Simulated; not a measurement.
# O6F2K6C2, r2SCAN: a self-consistent calculation at fixed positions

Program: an electronic-structure code (development build), plane waves with its own PAW datasets. The cell is a slab in vacuum. It was generated, and needn't be a real material.

## Input

Lengths are in Å, energies in eV and positions fractional. Keys for the starting density, mixing and convergence are left out.

```yaml
crystal:
  lattice:
    - [7.119348, 0.0, 0.0]
    - [2.752903, -6.185599, 0.0]
    - [0.0, 0.0, 14.43558]
  atoms:
    - { symbol: O, position: [0.994343, 0.623443, 0.090141] }
    - { symbol: O, position: [0.674844, 0.889383, 0.161084] }
    - { symbol: O, position: [0.754246, 0.927261, 0.016608] }
    - { symbol: O, position: [0.294666, 0.630308, 0.303434] }
    - { symbol: O, position: [0.580755, 0.403585, 0.222019] }
    - { symbol: O, position: [0.523032, 0.355068, 0.358097] }
    - { symbol: F, position: [0.134539, 0.132097, 0.184148] }
    - { symbol: F, position: [0.783101, 0.792547, 0.40067] }
    - { symbol: K, position: [0.38008, 0.265154, 0.095515] }
    - { symbol: K, position: [0.422572, 0.973238, 0.31885] }
    - { symbol: K, position: [0.941726, 0.498242, 0.272721] }
    - { symbol: K, position: [0.9167, 5.0e-05, 0.291941] }
    - { symbol: K, position: [0.861124, 0.320543, 0.058652] }
    - { symbol: K, position: [0.31082, 0.768038, 0.120244] }
    - { symbol: C, position: [0.80846, 0.799718, 0.093847] }
    - { symbol: C, position: [0.442801, 0.481408, 0.297421] }
kpoints:
  mp_grid: { grid: [3, 3, 1], shift: [0.5, 0.5, 0.0] }
magnetization:
  spin_polarized: false
scf:
  occupations: { method: fermi_dirac }
  lower_state_search: "off"
hamiltonian:
  pseudopotentials: { kind: paw }
  xc: r2scan
basis:
  ecutwfc: 500
```

## Result

- Free energy: -14795.9420 eV per cell, -924.7464 eV per atom (its zero depends on the PAW datasets)
- Energy extrapolated to zero smearing: -14795.9419 eV per cell
- Valence electrons: 112
- k-points at the start of the run: 5
- Spin: not polarised

Electrons near each atom are the smooth valence density's integral over a sphere (radii in Å: O 0.95, F 0.96, K 1.40, C 1.06). The spheres may overlap, only waves up to 11 Å⁻¹ are summed, and the values aren't ionic charges.

| Atom | Electrons |
|---|---|
| O 1 | 5.83 |
| O 2 | 5.89 |
| O 3 | 5.81 |
| O 4 | 6.24 |
| O 5 | 5.82 |
| O 6 | 6.11 |
| F 7 | 6.74 |
| F 8 | 6.69 |
| K 9 | 7.85 |
| K 10 | 7.82 |
| K 11 | 7.84 |
| K 12 | 7.85 |
| K 13 | 7.83 |
| K 14 | 7.86 |
| C 15 | 5.24 |
| C 16 | 6.74 |

Long-wave Fourier components of the smooth valence density, as the integral over the cell of the density times exp(-iG·r), in electrons:

| h k l | d, Å | Re | Im |
|---|---|---|---|
| 0 0 1 | 14.436 | 22.7 | -80.1 |
| 0 0 2 | 7.218 | -19.9 | -12.5 |
| 1 0 0 | 6.504 | -1.69 | 9.85 |
| 0 1 0 | 6.186 | 1.72 | 5.59 |
| 1 0 1 | 5.930 | 8.28 | 5.47 |
| 1 0 -1 | 5.930 | 6.80 | -1.60 |
| 1 1 0 | 5.816 | -4.71 | 11.0 |
| 0 1 1 | 5.686 | 4.95 | -2.42 |
| 0 1 -1 | 5.686 | -0.60 | -4.31 |
| 1 1 1 | 5.395 | -0.64 | -1.28 |
| 1 1 -1 | 5.395 | -8.81 | 0.72 |
| 1 0 2 | 4.832 | -0.20 | 3.38 |
| 1 0 -2 | 4.832 | 9.49 | 18.2 |
| 0 0 3 | 4.812 | 14.3 | -12.8 |

This state isn't known to be the ground state.
